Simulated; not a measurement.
# Cs2Au2Se2S, a composed functional: a self-consistent calculation at fixed positions

Program: an electronic-structure code (development build), plane waves with its own PAW datasets. The cell is a crystal's, with a point defect. It was generated, and needn't be a real material.

## Input

Lengths are in Å, energies in eV and positions fractional. Keys for the starting density, mixing and convergence are left out.

```yaml
crystal:
  lattice:
    - [3.611574, 4.61063, -0.006576]
    - [3.640242, -4.634445, -0.123227]
    - [0.124314, -0.092807, -7.119709]
  atoms:
    - { symbol: Cs, position: [0.366346, 0.628921, 0.750993] }
    - { symbol: Cs, position: [0.616515, 0.367854, 0.249063] }
    - { symbol: Au, position: [0.998198, 0.000667, 0.998095] }
    - { symbol: Au, position: [0.998135, 0.99728, 0.504364] }
    - { symbol: Se, position: [0.80254, 0.196224, 0.750343] }
    - { symbol: Se, position: [0.188932, 0.797819, 0.246872] }
    - { symbol: S, position: [0.143647, 0.504869, 0.31513] }
kpoints:
  mp_grid: { grid: [2, 2, 2], shift: [0, 0, 0] }
magnetization:
  spin_polarized: false
scf:
  occupations: { method: fermi_dirac }
hamiltonian:
  pseudopotentials: { kind: paw }
  xc:
    exchange: pbe
    correlation: pbe
    exx: { coeff: 0.203, omega: 0.275 }
basis:
  ecutwfc: 420
```

## Result

The hybrid ran on the mesh above. Its free energy and density were then corrected to a 3×3×3 mesh, by adding the change that a PBE run showed between the two meshes.

- Free energy: -49496.2943 eV per cell, -7070.8992 eV per atom (its zero depends on the PAW datasets)
- Valence electrons: 94
- k-points at the start of the run: 8
- Spin: not polarised

Electrons near each atom are the smooth valence density's integral over a sphere (radii in Å: Cs 1.40, Au 1.40, Se 1.40, S 1.32). The spheres may overlap, only waves up to 11 Å⁻¹ are summed, and the values aren't ionic charges.

| Atom | Electrons |
|---|---|
| Cs 1 | 6.69 |
| Cs 2 | 6.72 |
| Au 3 | 17.85 |
| Au 4 | 17.81 |
| Se 5 | 15.03 |
| Se 6 | 15.97 |
| S 7 | 6.39 |

Long-wave Fourier components of the smooth valence density, as its integral over the cell times exp(-iG·r), in electrons:

| h k l | d, Å | Re | Im |
|---|---|---|---|
| 0 0 1 | 7.115 | -1.69 | -4.01 |
| 0 1 0 | 5.720 | 28.5 | 0.25 |
| 1 0 0 | 5.688 | 37.0 | -3.50 |
| 1 -1 0 | 4.621 | 6.56 | 3.39 |
| 0 1 1 | 4.556 | 19.3 | 4.80 |
| 1 0 1 | 4.469 | -21.4 | -0.86 |
| 1 0 -1 | 4.417 | 19.4 | 3.08 |
| 0 1 -1 | 4.366 | -15.7 | -4.97 |
| 1 -1 -1 | 3.921 | 22.9 | -3.12 |
| 1 -1 1 | 3.831 | -21.0 | 1.11 |
| 1 1 0 | 3.624 | 57.1 | 4.90 |
| 0 0 2 | 3.557 | -7.74 | 1.66 |
| 1 1 1 | 3.276 | 4.31 | 0.93 |
| 1 1 -1 | 3.184 | -2.25 | -3.28 |

This state isn't known to be the ground state.
